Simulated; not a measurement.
# Ga4YLiYb2Cu2Si2, PBE: a self-consistent calculation at fixed positions

Program: an electronic-structure code (development build), plane waves with its own PAW datasets. The cell is a stack of two films. It was generated, and needn't be a real material.

## Input

Lengths are in Å, energies in eV and positions fractional. Keys for the starting density, mixing and convergence are left out.

```yaml
crystal:
  lattice:
    - [6.802371, 0.026509, -0.210748]
    - [0.01597, 4.27542, 0.09347]
    - [-0.222652, 0.163923, 7.139352]
  atoms:
    - { symbol: Ga, position: [0.428105, 0.871679, 0.409486] }
    - { symbol: Ga, position: [0.983725, 0.902383, 0.358905] }
    - { symbol: Ga, position: [0.559769, 0.944571, 0.05934] }
    - { symbol: Ga, position: [0.940272, 0.841081, 0.077784] }
    - { symbol: "Y", position: [0.190189, 0.430452, 0.23166] }
    - { symbol: Li, position: [0.736706, 0.408264, 0.220124] }
    - { symbol: Yb, position: [0.39201, 0.37399, 0.900045] }
    - { symbol: Yb, position: [0.940983, 0.375568, 0.902556] }
    - { symbol: Cu, position: [0.65789, 0.274601, 0.613741] }
    - { symbol: Cu, position: [0.171634, 0.866047, 0.769521] }
    - { symbol: Si, position: [0.224378, 0.323966, 0.61307] }
    - { symbol: Si, position: [0.635745, 0.810263, 0.735426] }
kpoints:
  mp_grid: { grid: [3, 4, 3], shift: [0.5, 0.5, 0.5] }
magnetization:
  spin_polarized: false
scf:
  occupations: { method: fermi_dirac }
  lower_state_search: "off"
hamiltonian:
  pseudopotentials: { kind: paw }
  xc: pbe
basis:
  ecutwfc: 420
```

## Result

- Free energy: -61291.7444 eV per cell, -5107.6454 eV per atom (its zero depends on the PAW datasets)
- Energy extrapolated to zero smearing: -61291.6232 eV per cell
- Valence electrons: 160
- k-points at the start of the run: 18
- Spin: not polarised

Electrons near each atom are the smooth valence density's integral over a sphere (radii in Å: Ga 1.40, Y 1.40, Li 1.40, Yb 1.40, Cu 1.40, Si 1.40). The spheres may overlap, only waves up to 11 Å⁻¹ are summed, and the values aren't ionic charges.

| Atom | Electrons |
|---|---|
| Ga 1 | 11.97 |
| Ga 2 | 12.32 |
| Ga 3 | 12.34 |
| Ga 4 | 12.91 |
| Y 5 | 9.33 |
| Li 6 | 2.92 |
| Yb 7 | 22.66 |
| Yb 8 | 22.47 |
| Cu 9 | 18.66 |
| Cu 10 | 18.73 |
| Si 11 | 3.61 |
| Si 12 | 3.56 |

Long-wave Fourier components of the smooth valence density, as its integral over the cell times exp(-iG·r), in electrons:

| h k l | d, Å | Re | Im |
|---|---|---|---|
| 0 0 1 | 7.124 | 27.6 | 22.9 |
| 1 0 0 | 6.792 | 4.85 | -8.60 |
| 1 0 -1 | 5.077 | 6.72 | 0.32 |
| 1 0 1 | 4.769 | 16.9 | -9.69 |
| 0 1 0 | 4.272 | 4.05 | -9.44 |
| 0 1 1 | 3.739 | 7.03 | -21.1 |
| 1 1 0 | 3.632 | 13.8 | 14.2 |
| 1 -1 0 | 3.600 | -14.1 | -13.7 |
| 0 1 -1 | 3.593 | -38.2 | 8.03 |
| 0 0 2 | 3.562 | 4.20 | 22.1 |
| 2 0 0 | 3.396 | 23.8 | 5.49 |
| 1 -1 -1 | 3.309 | -7.96 | 22.8 |
| 1 1 1 | 3.243 | -15.9 | 27.8 |
| 1 0 -2 | 3.239 | -41.4 | 6.39 |

This state isn't known to be the ground state.
